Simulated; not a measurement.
# Nd2Fe2Si4, r2SCAN: a self-consistent calculation at fixed positions

Program: an electronic-structure code (development build), plane waves with its own PAW datasets. The cell matches entry 1008444 of the Crystallography Open Database, at 1.046 times its volume per atom.

## Input

Lengths are in Å, energies in eV and positions fractional. Keys for the starting density, mixing and convergence are left out.

```yaml
crystal:
  lattice:
    - [2.06657381, 8.5748603, 0.0]
    - [2.06657381, -8.5748603, 0.0]
    - [0.0, 0.0, -4.05600637]
  atoms:
    - { symbol: Nd, position: [0.1043, 0.8957, 0.75], spin: 3.0 }
    - { symbol: Nd, position: [0.8957, 0.1043, 0.25], spin: 3.0 }
    - { symbol: Fe, position: [0.7502, 0.2498, 0.75], spin: 4.0 }
    - { symbol: Fe, position: [0.2498, 0.7502, 0.25], spin: 4.0 }
    - { symbol: Si, position: [0.464, 0.536, 0.75], spin: 0.0 }
    - { symbol: Si, position: [0.536, 0.464, 0.25], spin: 0.0 }
    - { symbol: Si, position: [0.319, 0.681, 0.75], spin: 0.0 }
    - { symbol: Si, position: [0.681, 0.319, 0.25], spin: 0.0 }
kpoints:
  mp_grid: { grid: [5, 5, 5], shift: [0.0, 0.0, 0.5] }
magnetization:
  spin_polarized: true
scf:
  occupations: { method: fermi_dirac }
hamiltonian:
  pseudopotentials: { kind: paw }
  xc: r2scan
basis:
  ecutwfc: 500
```

## Result

- Free energy: -26223.2757 eV per cell, -3277.9095 eV per atom (its zero depends on the PAW datasets)
- Energy extrapolated to zero smearing: -26223.1910 eV per cell
- Valence electrons: 76
- k-points at the start of the run: 63 (the crystal's symmetry wasn't imposed)
- Spin: collinear
- Total spin moment of the cell: about -1.7 μB

Electrons near each atom are the smooth valence density's integral over a sphere (radii in Å: Nd 1.40, Fe 1.40, Si 1.40). The spheres may overlap, only waves up to 11 Å⁻¹ are summed, and the values aren't ionic charges. The spin moments are the program's own, from other spheres that don't overlap.

| Atom | Electrons | Spin moment, μB |
|---|---|---|
| Nd 1 | 11.54 | -3.13 |
| Nd 2 | 11.54 | -3.13 |
| Fe 3 | 15.83 | 2.51 |
| Fe 4 | 15.83 | 2.51 |
| Si 5 | 3.54 | 0.01 |
| Si 6 | 3.54 | 0.01 |
| Si 7 | 3.71 | -0.06 |
| Si 8 | 3.71 | -0.06 |

Long-wave Fourier components of the smooth valence density, as its integral over the cell times exp(-iG·r), in electrons:

| h k l | d, Å | Re | Im |
|---|---|---|---|
| 1 -1 0 | 8.575 | -22.4 | 0.00 |
| 2 -2 0 | 4.287 | 12.7 | 0.00 |
| 0 1 0 | 4.018 | 8.54 | 0.00 |
| 1 0 0 | 4.018 | 8.54 | 0.00 |
| 1 -1 1 | 3.667 | 11.5 | 0.00 |
| 1 -1 -1 | 3.667 | -11.5 | 0.00 |
| 1 -2 0 | 3.349 | -5.20 | 0.00 |
| 2 -1 0 | 3.349 | -5.20 | 0.00 |
| 2 -2 1 | 2.946 | 6.81 | 0.00 |
| 2 -2 -1 | 2.946 | -6.81 | 0.00 |
| 3 -3 0 | 2.858 | -28.7 | 0.00 |
| 0 1 1 | 2.854 | 12.7 | 0.00 |
| 0 1 -1 | 2.854 | -12.7 | 0.00 |
| 1 0 1 | 2.854 | -12.7 | 0.00 |

This state isn't known to be the ground state. An open f shell has many self-consistent states, and a run often ends in a higher one.
